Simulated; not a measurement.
# Ba2Cd2Sb2F2, PBE0: a self-consistent calculation at fixed positions

Program: an electronic-structure code (development build), plane waves with its own PAW datasets. The cell matches entry 7026685 of the Crystallography Open Database, at 1.036 times its volume per atom.

## Input

Lengths are in Å, energies in eV and positions fractional. Keys for the starting density, mixing and convergence are left out.

```yaml
crystal:
  lattice:
    - [4.634174, 0.0, 0.0]
    - [0.0, 4.634174, 0.0]
    - [0.0, 0.0, 9.856931]
  atoms:
    - { symbol: Ba, position: [0.25, 0.25, 0.35865] }
    - { symbol: Ba, position: [0.75, 0.75, 0.64135] }
    - { symbol: Cd, position: [0.25, 0.75, 0.0] }
    - { symbol: Cd, position: [0.75, 0.25, 0.0] }
    - { symbol: Sb, position: [0.25, 0.25, 0.81486] }
    - { symbol: Sb, position: [0.75, 0.75, 0.18514] }
    - { symbol: F, position: [0.25, 0.75, 0.5] }
    - { symbol: F, position: [0.75, 0.25, 0.5] }
kpoints:
  mp_grid: { grid: [3, 3, 1], shift: [0, 0, 0] }
magnetization:
  spin_polarized: false
scf:
  occupations: { method: gaussian, width: 0.012 }
hamiltonian:
  pseudopotentials: { kind: paw }
  xc: pbe0
total_charge: 1
basis:
  ecutwfc: 420
```

## Result

The hybrid ran on the mesh above. Its free energy and density were then corrected to a 4×4×2 mesh, by adding the change that a PBE run showed between the two meshes.

- Free energy: -43032.4582 eV per cell, -5379.0573 eV per atom (its zero depends on the PAW datasets)
- Valence electrons: 103
- k-points at the start of the run: 3
- Spin: not polarised

Electrons near each atom are the smooth valence density's integral over a sphere (radii in Å: Ba 1.40, Cd 1.40, Sb 1.40, F 0.96). The spheres may overlap, only waves up to 11 Å⁻¹ are summed, and the values aren't ionic charges.

| Atom | Electrons |
|---|---|
| Ba 1 | 7.28 |
| Ba 2 | 7.28 |
| Cd 3 | 18.65 |
| Cd 4 | 18.65 |
| Sb 5 | 13.05 |
| Sb 6 | 13.05 |
| F 7 | 6.72 |
| F 8 | 6.72 |

Long-wave Fourier components of the smooth valence density, as its integral over the cell times exp(-iG·r), in electrons:

| h k l | d, Å | Re | Im |
|---|---|---|---|
| 0 0 1 | 9.857 | 24.5 | 0.00 |
| 0 0 2 | 4.928 | 27.9 | 0.00 |
| 0 1 1 | 4.194 | 12.1 | 0.00 |
| 0 1 -1 | 4.194 | -12.1 | 0.00 |
| 1 0 1 | 4.194 | 12.1 | 0.00 |
| 1 0 -1 | 4.194 | -12.1 | 0.00 |
| 0 1 2 | 3.376 | 22.3 | 0.00 |
| 0 1 -2 | 3.376 | -22.3 | 0.00 |
| 1 0 2 | 3.376 | 22.3 | 0.00 |
| 1 0 -2 | 3.376 | -22.3 | 0.00 |
| 0 0 3 | 3.286 | 6.09 | 0.00 |
| 1 1 0 | 3.277 | 13.1 | 0.00 |
| 1 -1 0 | 3.277 | -13.1 | 0.00 |
| 1 1 1 | 3.110 | 13.5 | 0.00 |

This state isn't known to be the ground state.
